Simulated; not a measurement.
# Zn2V4O8, PBE +U: a self-consistent calculation at fixed positions

Program: an electronic-structure code (development build), plane waves with its own PAW datasets. The cell matches entry 9012331 of the Crystallography Open Database, at 1.005 times its volume per atom.

## Input

Lengths are in Å, energies in eV and positions fractional. Keys for the starting density, mixing and convergence are left out.

```yaml
crystal:
  lattice:
    - [0.0, 4.21175355, 4.21175355]
    - [4.21175355, 0.0, 4.21175355]
    - [4.21175355, 4.21175355, 0.0]
  atoms:
    - { symbol: Zn, position: [0.0, 0.0, 0.0] }
    - { symbol: Zn, position: [0.25, 0.25, 0.25] }
    - { symbol: V, position: [0.625, 0.625, 0.625] }
    - { symbol: V, position: [0.125, 0.625, 0.625] }
    - { symbol: V, position: [0.625, 0.625, 0.125] }
    - { symbol: V, position: [0.625, 0.125, 0.625] }
    - { symbol: O, position: [0.385, 0.385, 0.385] }
    - { symbol: O, position: [0.405, 0.865, 0.865] }
    - { symbol: O, position: [0.385, 0.385, 0.845] }
    - { symbol: O, position: [0.865, 0.405, 0.865] }
    - { symbol: O, position: [0.845, 0.385, 0.385] }
    - { symbol: O, position: [0.865, 0.865, 0.865] }
    - { symbol: O, position: [0.385, 0.845, 0.385] }
    - { symbol: O, position: [0.865, 0.865, 0.405] }
kpoints:
  mp_grid: { grid: [4, 4, 4], shift: [0.0, 0.0, 0.0] }
magnetization:
  spin_polarized: true
scf:
  occupations: { method: gaussian, width: 0.0947 }
hamiltonian:
  pseudopotentials: { kind: paw }
  xc: pbe
  hubbard:
    projectors: all-electron-ortho-atomic
    sites: [{ species: V, l: d, u_eff: 2.54 }]
basis:
  ecutwfc: 420
```

## Result

- Free energy: -22829.2520 eV per cell, -1630.6609 eV per atom (its zero depends on the PAW datasets)
- Energy extrapolated to zero smearing: -22829.2520 eV per cell
- Valence electrons: 124
- k-points at the start of the run: 36 (the crystal's symmetry wasn't imposed)
- Spin: collinear
- Total spin moment of the cell: about 0.0 μB

Electrons near each atom are the smooth valence density's integral over a sphere (radii in Å: Zn 1.40, V 1.40, O 0.95). The spheres may overlap, only waves up to 11 Å⁻¹ are summed, and the values aren't ionic charges. The spin moments are the program's own, from other spheres that don't overlap.

| Atom | Electrons | Spin moment, μB |
|---|---|---|
| Zn 1 | 11.81 | 0.00 |
| Zn 2 | 11.81 | 0.00 |
| V 3 | 12.75 | 1.51 |
| V 4 | 12.75 | -1.51 |
| V 5 | 12.74 | 1.50 |
| V 6 | 12.74 | -1.50 |
| O 7 | 5.77 | -0.01 |
| O 8 | 5.77 | 0.01 |
| O 9 | 5.77 | 0.02 |
| O 10 | 5.77 | -0.02 |
| O 11 | 5.77 | 0.01 |
| O 12 | 5.77 | -0.01 |
| O 13 | 5.77 | -0.02 |
| O 14 | 5.77 | 0.02 |

Long-wave Fourier components of the smooth valence density, as its integral over the cell times exp(-iG·r), in electrons:

| h k l | d, Å | Re | Im |
|---|---|---|---|
| 0 0 1 | 4.863 | -7.67 | 7.67 |
| 0 1 0 | 4.863 | -7.68 | 7.68 |
| 1 0 0 | 4.863 | -7.69 | 7.69 |
| 1 1 1 | 4.863 | -7.69 | -7.69 |
| 0 1 -1 | 2.978 | 17.4 | 0.00 |
| 1 0 -1 | 2.978 | 17.3 | 0.00 |
| 1 1 2 | 2.978 | 17.4 | 0.00 |
| 1 2 1 | 2.978 | 17.3 | 0.00 |
| 1 -1 0 | 2.978 | 17.4 | 0.00 |
| 2 1 1 | 2.978 | 17.3 | 0.00 |
| 0 1 2 | 2.540 | 17.2 | 17.2 |
| 0 2 1 | 2.540 | 17.2 | 17.2 |
| 1 0 2 | 2.540 | 17.2 | 17.2 |
| 1 1 -1 | 2.540 | 17.2 | -17.2 |

This state isn't known to be the ground state.
